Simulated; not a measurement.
# Se6Cr, PBE: a self-consistent calculation at fixed positions

Program: an electronic-structure code (development build), plane waves with its own PAW datasets. The cell is a known structure type with other elements put in, then strained and with its atoms displaced. It was generated, and needn't be a real material.

## Input

Lengths are in Å, energies in eV and positions fractional. Keys for the starting density, mixing and convergence are left out.

```yaml
crystal:
  lattice:
    - [0.004662, 3.729544, -0.017685]
    - [4.211819, -1.887365, 5.866828]
    - [3.255683, 0.031989, -5.880656]
  atoms:
    - { symbol: Se, position: [0.585132, 0.259948, 0.001331] }
    - { symbol: Se, position: [0.347236, 0.730632, 0.033706] }
    - { symbol: Cr, position: [0.985141, 0.98242, 0.969127] }
    - { symbol: Se, position: [0.925556, 0.804595, 0.571181] }
    - { symbol: Se, position: [0.096101, 0.19889, 0.444512] }
    - { symbol: Se, position: [0.225278, 0.512205, 0.314365] }
    - { symbol: Se, position: [0.756724, 0.463519, 0.6588] }
kpoints:
  mp_grid: { grid: [5, 3, 3], shift: [0.5, 0.0, 0.5] }
magnetization:
  spin_polarized: false
scf:
  occupations: { method: fermi_dirac, width: 0.0244 }
  lower_state_search: "off"
hamiltonian:
  pseudopotentials: { kind: paw }
  xc: pbe
basis:
  ecutwfc: 420
```

## Result

- Free energy: -36189.3518 eV per cell, -5169.9074 eV per atom (its zero depends on the PAW datasets)
- Energy extrapolated to zero smearing: -36189.3431 eV per cell
- Valence electrons: 110
- k-points at the start of the run: 23
- Spin: not polarised

Electrons near each atom are the smooth valence density's integral over a sphere (radii in Å: Se 1.40, Cr 1.40). The spheres may overlap, only waves up to 11 Å⁻¹ are summed, and the values aren't ionic charges.

| Atom | Electrons |
|---|---|
| Se 1 | 14.84 |
| Se 2 | 14.78 |
| Cr 3 | 13.02 |
| Se 4 | 14.87 |
| Se 5 | 14.82 |
| Se 6 | 14.78 |
| Se 7 | 14.77 |

Long-wave Fourier components of the smooth valence density, as its integral over the cell times exp(-iG·r), in electrons:

| h k l | d, Å | Re | Im |
|---|---|---|---|
| 0 1 0 | 6.524 | -9.17 | -0.94 |
| 0 0 1 | 6.077 | 0.90 | -0.53 |
| 0 1 -1 | 5.871 | 18.1 | -1.84 |
| 0 1 1 | 3.723 | 8.39 | 6.46 |
| 1 -1 0 | 3.588 | 8.26 | -3.79 |
| 1 0 0 | 3.583 | 15.9 | -4.03 |
| 0 2 -1 | 3.582 | 6.38 | -3.26 |
| 0 1 -2 | 3.358 | 8.27 | -6.68 |
| 1 -1 1 | 3.274 | 9.45 | 3.36 |
| 0 2 0 | 3.262 | -9.31 | 4.54 |
| 1 0 -1 | 3.247 | 0.79 | -6.06 |
| 0 0 2 | 3.038 | 32.7 | -4.60 |
| 1 0 1 | 2.948 | -48.7 | 0.56 |
| 0 2 -2 | 2.935 | -47.6 | -8.43 |

This state isn't known to be the ground state.
